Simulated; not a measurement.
# YNaSe2, r2SCAN: a self-consistent calculation at fixed positions

Program: an electronic-structure code (development build), plane waves with its own PAW datasets. The cell is a known structure type with other elements put in, at an estimated volume. It was generated, and needn't be a real material.

## Input

Lengths are in Å, energies in eV and positions fractional. Keys for the starting density, mixing and convergence are left out.

```yaml
crystal:
  lattice:
    - [4.061054, 0.0, 0.0]
    - [-2.030527, 3.516979, 0.0]
    - [-2.030527, 1.172326, 6.790637]
  atoms:
    - { symbol: "Y", position: [0.5, 0.5, 0.5] }
    - { symbol: Na, position: [0.0, 0.0, 0.0] }
    - { symbol: Se, position: [0.2426, 0.7574, 0.7278] }
    - { symbol: Se, position: [0.7574, 0.2426, 0.2722] }
kpoints:
  mp_grid: { grid: [5, 5, 3], shift: [0.0, 0.0, 0.5] }
magnetization:
  spin_polarized: false
scf:
  occupations: { method: fermi_dirac, width: 0.0914 }
  lower_state_search: "off"
hamiltonian:
  pseudopotentials: { kind: paw }
  xc: r2scan
basis:
  ecutwfc: 500
```

## Result

- Free energy: -16312.5137 eV per cell, -4078.1284 eV per atom (its zero depends on the PAW datasets)
- Energy extrapolated to zero smearing: -16312.5137 eV per cell
- Valence electrons: 52
- k-points at the start of the run: 24
- Spin: not polarised

Electrons near each atom are the smooth valence density's integral over a sphere (radii in Å: Y 1.40, Na 1.40, Se 1.40). The spheres may overlap, only waves up to 11 Å⁻¹ are summed, and the values aren't ionic charges.

| Atom | Electrons |
|---|---|
| Y 1 | 8.82 |
| Na 2 | 8.23 |
| Se 3 | 15.22 |
| Se 4 | 15.22 |

Long-wave Fourier components of the smooth valence density, as its integral over the cell times exp(-iG·r), in electrons:

| h k l | d, Å | Re | Im |
|---|---|---|---|
| 0 0 1 | 6.791 | -4.97 | 0.00 |
| 0 1 0 | 3.466 | 2.11 | 0.00 |
| 1 -1 -1 | 3.466 | 2.11 | 0.00 |
| 1 0 0 | 3.466 | 2.11 | 0.00 |
| 0 0 2 | 3.395 | -9.83 | 0.00 |
| 0 1 1 | 3.324 | -10.6 | 0.00 |
| 1 -1 0 | 3.324 | -10.6 | 0.00 |
| 1 0 -1 | 3.324 | -10.6 | 0.00 |
| 0 1 -1 | 2.894 | 32.6 | 0.00 |
| 1 -1 -2 | 2.894 | 32.6 | 0.00 |
| 1 0 1 | 2.894 | 32.6 | 0.00 |
| 0 1 2 | 2.662 | 6.48 | 0.00 |
| 1 -1 1 | 2.662 | 6.48 | 0.00 |
| 1 0 -2 | 2.662 | 6.48 | 0.00 |

This state isn't known to be the ground state.
